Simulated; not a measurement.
# TaCuN2, LDA +U with spin-orbit coupling: a self-consistent calculation at fixed positions

Program: an electronic-structure code (development build), plane waves with its own PAW datasets. The cell is strained, with displaced atoms. It was generated, and needn't be a real material.

## Input

Lengths are in Å, energies in eV and positions fractional. Keys for the starting density, mixing and convergence are left out.

```yaml
crystal:
  lattice:
    - [3.147825, 0.004083, -0.019841]
    - [-1.570377, 2.686889, 0.042637]
    - [-0.039134, -1.722595, 5.939026]
  atoms:
    - { symbol: Ta, position: [0.540031, 0.021277, 0.506459] }
    - { symbol: Cu, position: [0.995069, 0.987473, 0.994605], spin: 1, spin_axis: [-0.00633, -0.27856, 0.9604] }
    - { symbol: "N", position: [0.156437, 0.31423, 0.391321] }
    - { symbol: "N", position: [0.847726, 0.756783, 0.634378] }
kpoints:
  mp_grid: { grid: [7, 7, 3], shift: [0.0, 0.0, 0.5] }
magnetization:
  noncollinear: true
  spin_orbit: true
scf:
  occupations: { method: fermi_dirac }
hamiltonian:
  pseudopotentials: { kind: paw_fr }
  xc: lda
  hubbard:
    projectors: all-electron-ortho-atomic
    sites: [{ species: Cu, l: d, u_eff: 3.23 }]
basis:
  ecutwfc: 420
```

## Result

- Free energy: -17006.3100 eV per cell, -4251.5775 eV per atom (its zero depends on the PAW datasets)
- Energy extrapolated to zero smearing: -17006.3079 eV per cell
- Valence electrons: 42
- k-points at the start of the run: 147
- Spin: spinor wavefunctions, with every site's spin moment under 0.01 μB

Electrons near each atom are the smooth valence density's integral over a sphere (radii in Å: Ta 1.40, Cu 1.40, N 1.02). The spheres may overlap, only waves up to 11 Å⁻¹ are summed, and the values aren't ionic charges.

| Atom | Electrons |
|---|---|
| Ta 1 | 12.82 |
| Cu 2 | 18.20 |
| N 3 | 5.31 |
| N 4 | 5.29 |

Eigenvalues of the Hubbard occupation matrices (spin and orbital together):

- Cu 2 3d: 0.94 0.94 0.99 0.99 0.99 0.99 1.00 1.00 1.00 1.00

Long-wave Fourier components of the smooth valence density, as its integral over the cell times exp(-iG·r), in electrons:

| h k l | d, Å | Re | Im |
|---|---|---|---|
| 0 0 1 | 5.959 | 0.36 | 1.57 |
| 0 0 2 | 2.980 | 21.3 | 0.43 |
| 1 -1 0 | 2.692 | 12.5 | 1.00 |
| 1 0 0 | 2.689 | 11.9 | 1.83 |
| 0 1 -1 | 2.649 | 13.1 | 0.39 |
| 1 0 -1 | 2.601 | 19.9 | -1.12 |
| 0 1 0 | 2.592 | 17.8 | 0.58 |
| 1 -1 1 | 2.580 | 18.6 | -1.07 |
| 1 -1 -1 | 2.343 | 12.2 | -2.99 |
| 1 0 1 | 2.325 | 11.9 | -0.04 |
| 0 1 -2 | 2.280 | 11.9 | 0.23 |
| 0 1 1 | 2.174 | 5.48 | 2.90 |
| 1 0 -2 | 2.163 | 4.20 | -0.33 |
| 1 -1 2 | 2.138 | 4.89 | 0.88 |

This state isn't known to be the ground state.
